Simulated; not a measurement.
# CaMg2SnSb, BLYP with spin-orbit coupling: a self-consistent calculation at fixed positions

Program: an electronic-structure code (development build), plane waves with its own PAW datasets. The cell is a crystal's, with a point defect. It was generated, and needn't be a real material.

## Input

Lengths are in Å, energies in eV and positions fractional. Keys for the starting density, mixing and convergence are left out.

```yaml
crystal:
  lattice:
    - [4.304831, -0.040964, 0.050746]
    - [-2.187892, 4.016524, -0.011387]
    - [0.082544, 0.02627, 7.489569]
  atoms:
    - { symbol: Ca, position: [0.989182, 0.967715, 0.992404] }
    - { symbol: Mg, position: [0.39334, 0.744685, 0.610961] }
    - { symbol: Mg, position: [0.697188, 0.318455, 0.362289] }
    - { symbol: Sn, position: [0.382711, 0.670016, 0.26083] }
    - { symbol: Sb, position: [0.583046, 0.236056, 0.765988] }
kpoints:
  mp_grid: { grid: [5, 5, 3], shift: [0.5, 0.5, 0.0] }
magnetization:
  noncollinear: true
  spin_orbit: true
scf:
  occupations: { method: fermi_dirac }
hamiltonian:
  pseudopotentials: { kind: paw_fr }
  xc: blyp
basis:
  ecutwfc: 420
```

## Result

- Free energy: -18223.6690 eV per cell, -3644.7338 eV per atom (its zero depends on the PAW datasets)
- Energy extrapolated to zero smearing: -18223.6315 eV per cell
- Valence electrons: 59
- k-points at the start of the run: 38
- Spin: spinor wavefunctions, with every site's spin moment under 0.01 μB

Electrons near each atom are the smooth valence density's integral over a sphere (radii in Å: Ca 1.40, Mg 1.40, Sn 1.40, Sb 1.40). The spheres may overlap, only waves up to 11 Å⁻¹ are summed, and the values aren't ionic charges.

| Atom | Electrons |
|---|---|
| Ca 1 | 8.53 |
| Mg 2 | 9.23 |
| Mg 3 | 9.07 |
| Sn 4 | 12.57 |
| Sb 5 | 13.46 |

Long-wave Fourier components of the smooth valence density, as its integral over the cell times exp(-iG·r), in electrons:

| h k l | d, Å | Re | Im |
|---|---|---|---|
| 0 0 1 | 7.488 | -3.75 | 0.22 |
| 0 1 0 | 3.995 | -0.72 | 0.01 |
| 1 -1 0 | 3.819 | -12.1 | 0.85 |
| 1 0 0 | 3.760 | -18.5 | 1.66 |
| 0 0 2 | 3.744 | -13.3 | 4.13 |
| 0 1 1 | 3.536 | 17.0 | 6.36 |
| 0 1 -1 | 3.514 | 0.72 | -9.58 |
| 1 -1 1 | 3.425 | 21.9 | -5.52 |
| 1 0 1 | 3.392 | 9.18 | -3.09 |
| 1 -1 -1 | 3.379 | 3.45 | -1.54 |
| 1 0 -1 | 3.329 | 14.2 | 3.70 |
| 0 1 2 | 2.742 | 21.7 | 2.29 |
| 0 1 -2 | 2.722 | -5.13 | 7.21 |
| 1 -1 2 | 2.696 | 21.7 | -1.09 |

This state isn't known to be the ground state.
